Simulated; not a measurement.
# Li4Cl4, r2SCAN: a self-consistent calculation at fixed positions

Program: an electronic-structure code (development build), plane waves with its own PAW datasets. The cell is strained, with displaced atoms. It was generated, and needn't be a real material.

## Input

Lengths are in Å, energies in eV and positions fractional. Keys for the starting density, mixing and convergence are left out.

```yaml
crystal:
  lattice:
    - [-2.546765, 5.059094, 2.587259]
    - [2.557526, -2.51189, 5.149965]
    - [2.580195, 2.543921, 0.004681]
  atoms:
    - { symbol: Li, position: [0.941876, 0.984593, 0.018833] }
    - { symbol: Li, position: [0.018733, 0.528556, 0.447499] }
    - { symbol: Li, position: [0.525901, 0.750573, 0.683177] }
    - { symbol: Li, position: [0.515242, 0.231853, 0.240534] }
    - { symbol: Cl, position: [0.177174, 0.369579, 0.910902] }
    - { symbol: Cl, position: [0.243038, 0.845053, 0.427133] }
    - { symbol: Cl, position: [0.770152, 0.138176, 0.611191] }
    - { symbol: Cl, position: [0.764051, 0.6233, 0.119195] }
kpoints:
  mp_grid: { grid: [3, 3, 5], shift: [0.0, 0.5, 0.0] }
magnetization:
  spin_polarized: false
scf:
  occupations: { method: fermi_dirac }
  lower_state_search: "off"
hamiltonian:
  pseudopotentials: { kind: paw }
  xc: r2scan
basis:
  ecutwfc: 500
```

## Result

- Free energy: -5170.3431 eV per cell, -646.2929 eV per atom (its zero depends on the PAW datasets)
- Energy extrapolated to zero smearing: -5170.3431 eV per cell
- Valence electrons: 40
- k-points at the start of the run: 23
- Spin: not polarised

Electrons near each atom are the smooth valence density's integral over a sphere (radii in Å: Li 1.40, Cl 1.28). The spheres may overlap, only waves up to 11 Å⁻¹ are summed, and the values aren't ionic charges.

| Atom | Electrons |
|---|---|
| Li 1 | 2.85 |
| Li 2 | 3.14 |
| Li 3 | 2.68 |
| Li 4 | 2.50 |
| Cl 5 | 6.30 |
| Cl 6 | 6.29 |
| Cl 7 | 6.31 |
| Cl 8 | 6.31 |

Long-wave Fourier components of the smooth valence density, as its integral over the cell times exp(-iG·r), in electrons:

| h k l | d, Å | Re | Im |
|---|---|---|---|
| 0 1 0 | 6.193 | -0.85 | 0.92 |
| 1 0 0 | 5.901 | 4.10 | 1.65 |
| 1 -1 0 | 4.662 | -2.84 | 2.17 |
| 1 1 0 | 3.967 | -0.70 | -0.06 |
| 0 0 1 | 3.473 | -0.97 | -0.82 |
| 1 0 1 | 3.454 | 2.19 | 1.55 |
| 0 1 1 | 3.104 | -1.18 | -0.74 |
| 0 2 0 | 3.097 | -2.21 | -0.93 |
| 1 -1 1 | 3.067 | 0.88 | 0.33 |
| 1 1 1 | 2.968 | -6.79 | 1.29 |
| 0 1 -1 | 2.961 | -6.55 | -3.18 |
| 2 0 0 | 2.951 | -5.82 | -1.78 |
| 1 -2 0 | 2.943 | -6.35 | -0.06 |
| 2 -1 0 | 2.847 | 0.87 | 4.01 |

This state isn't known to be the ground state.
